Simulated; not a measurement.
# Li5O6Bi, PBE: a self-consistent calculation at fixed positions

Program: an electronic-structure code (development build), plane waves with its own PAW datasets. The cell is a known structure type with other elements put in, then strained and with its atoms displaced. It was generated, and needn't be a real material.

## Input

Lengths are in Å, energies in eV and positions fractional. Keys for the starting density, mixing and convergence are left out.

```yaml
crystal:
  lattice:
    - [2.63525, 4.553734, -0.021255]
    - [2.646323, -4.560161, 0.023841]
    - [1.81085, 0.022165, -4.909948]
  atoms:
    - { symbol: Li, position: [0.672607, 0.335844, 0.004152] }
    - { symbol: Li, position: [0.34436, 0.684461, 0.99764] }
    - { symbol: Li, position: [0.813578, 0.168824, 0.500937] }
    - { symbol: Li, position: [0.183386, 0.834491, 0.492482] }
    - { symbol: O, position: [0.619835, 0.903127, 0.243628] }
    - { symbol: O, position: [0.074021, 0.386805, 0.765463] }
    - { symbol: O, position: [0.385145, 0.085823, 0.777496] }
    - { symbol: O, position: [0.911152, 0.606003, 0.24329] }
    - { symbol: O, position: [0.778269, 0.779129, 0.772621] }
    - { symbol: O, position: [0.202474, 0.20982, 0.229017] }
    - { symbol: Li, position: [0.492712, 0.480782, 0.5121] }
    - { symbol: Bi, position: [0.018594, 0.984992, 0.992263] }
kpoints:
  mp_grid: { grid: [4, 4, 4], shift: [0.0, 0.5, 0.0] }
magnetization:
  spin_polarized: false
scf:
  occupations: { method: fermi_dirac }
  lower_state_search: "off"
hamiltonian:
  pseudopotentials: { kind: paw }
  xc: pbe
basis:
  ecutwfc: 420
```

## Result

- Free energy: -16823.7787 eV per cell, -1401.9816 eV per atom (its zero depends on the PAW datasets)
- Energy extrapolated to zero smearing: -16823.5942 eV per cell
- Valence electrons: 66
- k-points at the start of the run: 32
- Spin: not polarised

Electrons near each atom are the smooth valence density's integral over a sphere (radii in Å: Li 1.40, O 0.95, Bi 1.40). The spheres may overlap, only waves up to 11 Å⁻¹ are summed, and the values aren't ionic charges.

| Atom | Electrons |
|---|---|
| Li 1 | 3.15 |
| Li 2 | 3.15 |
| Li 3 | 3.04 |
| Li 4 | 3.00 |
| O 5 | 5.60 |
| O 6 | 5.59 |
| O 7 | 5.84 |
| O 8 | 5.70 |
| O 9 | 5.69 |
| O 10 | 5.68 |
| Li 11 | 3.16 |
| Bi 12 | 14.27 |

Long-wave Fourier components of the smooth valence density, as its integral over the cell times exp(-iG·r), in electrons:

| h k l | d, Å | Re | Im |
|---|---|---|---|
| 0 0 1 | 4.911 | 12.3 | 0.51 |
| 1 -1 0 | 4.557 | 11.8 | -2.20 |
| 0 1 0 | 4.364 | 11.4 | 1.03 |
| 1 0 0 | 4.344 | 11.5 | -0.45 |
| 1 0 1 | 3.903 | 10.1 | -1.63 |
| 0 1 1 | 3.892 | 10.5 | 1.12 |
| 1 -1 1 | 3.357 | 7.91 | -2.01 |
| 1 -1 -1 | 3.324 | 6.98 | -1.91 |
| 0 1 -1 | 2.864 | 4.41 | 0.40 |
| 1 0 -1 | 2.848 | 4.12 | -0.84 |
| 1 1 1 | 2.604 | 1.69 | -0.92 |
| 1 -2 0 | 2.597 | 6.20 | -1.76 |
| 2 -1 0 | 2.583 | 4.08 | -1.78 |
| 1 0 2 | 2.491 | 1.12 | -0.88 |

This state isn't known to be the ground state.
